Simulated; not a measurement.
# O4Os2, r2SCAN: a self-consistent calculation at fixed positions

Program: an electronic-structure code (development build), plane waves with its own PAW datasets. The cell matches entry 1538149 of the Crystallography Open Database, at 0.979 times its volume per atom.

## Input

Lengths are in Å, energies in eV and positions fractional. Keys for the starting density, mixing and convergence are left out.

```yaml
crystal:
  lattice:
    - [4.487494, 0.0, 0.0]
    - [0.0, 4.487494, 0.0]
    - [0.0, 0.0, 3.173718]
  atoms:
    - { symbol: O, position: [0.313, 0.313, 0.0] }
    - { symbol: O, position: [0.187, 0.813, 0.5] }
    - { symbol: O, position: [0.687, 0.687, 0.0] }
    - { symbol: O, position: [0.813, 0.187, 0.5] }
    - { symbol: Os, position: [0.0, 0.0, 0.0] }
    - { symbol: Os, position: [0.5, 0.5, 0.5] }
kpoints:
  mp_grid: { grid: [4, 4, 6], shift: [0.0, 0.0, 0.5] }
magnetization:
  spin_polarized: false
scf:
  occupations: { method: methfessel_paxton, width: 0.0399 }
  lower_state_search: "off"
hamiltonian:
  pseudopotentials: { kind: paw }
  xc: r2scan
basis:
  ecutwfc: 500
```

## Result

- Free energy: -25065.4009 eV per cell, -4177.5668 eV per atom (its zero depends on the PAW datasets)
- Energy extrapolated to zero smearing: -25065.4009 eV per cell
- Valence electrons: 56
- k-points at the start of the run: 18
- Spin: not polarised

Electrons near each atom are the smooth valence density's integral over a sphere (radii in Å: O 0.95, Os 1.40). The spheres may overlap, only waves up to 11 Å⁻¹ are summed, and the values aren't ionic charges.

| Atom | Electrons |
|---|---|
| O 1 | 5.82 |
| O 2 | 5.82 |
| O 3 | 5.82 |
| O 4 | 5.82 |
| Os 5 | 15.46 |
| Os 6 | 15.46 |

Long-wave Fourier components of the smooth valence density, as its integral over the cell times exp(-iG·r), in electrons:

| h k l | d, Å | Re | Im |
|---|---|---|---|
| 1 1 0 | 3.173 | 21.5 | 0.00 |
| 1 -1 0 | 3.173 | 21.5 | 0.00 |
| 0 1 1 | 2.591 | 9.16 | 0.00 |
| 0 1 -1 | 2.591 | 9.16 | 0.00 |
| 1 0 1 | 2.591 | 9.16 | 0.00 |
| 1 0 -1 | 2.591 | 9.16 | 0.00 |
| 1 1 1 | 2.244 | -11.6 | 0.00 |
| 1 1 -1 | 2.244 | -11.6 | 0.00 |
| 1 -1 1 | 2.244 | 11.6 | 0.00 |
| 1 -1 -1 | 2.244 | 11.6 | 0.00 |
| 0 2 0 | 2.244 | 2.82 | 0.00 |
| 2 0 0 | 2.244 | 2.82 | 0.00 |
| 1 2 0 | 2.007 | 8.12 | 0.00 |
| 1 -2 0 | 2.007 | -8.12 | 0.00 |

This state isn't known to be the ground state.
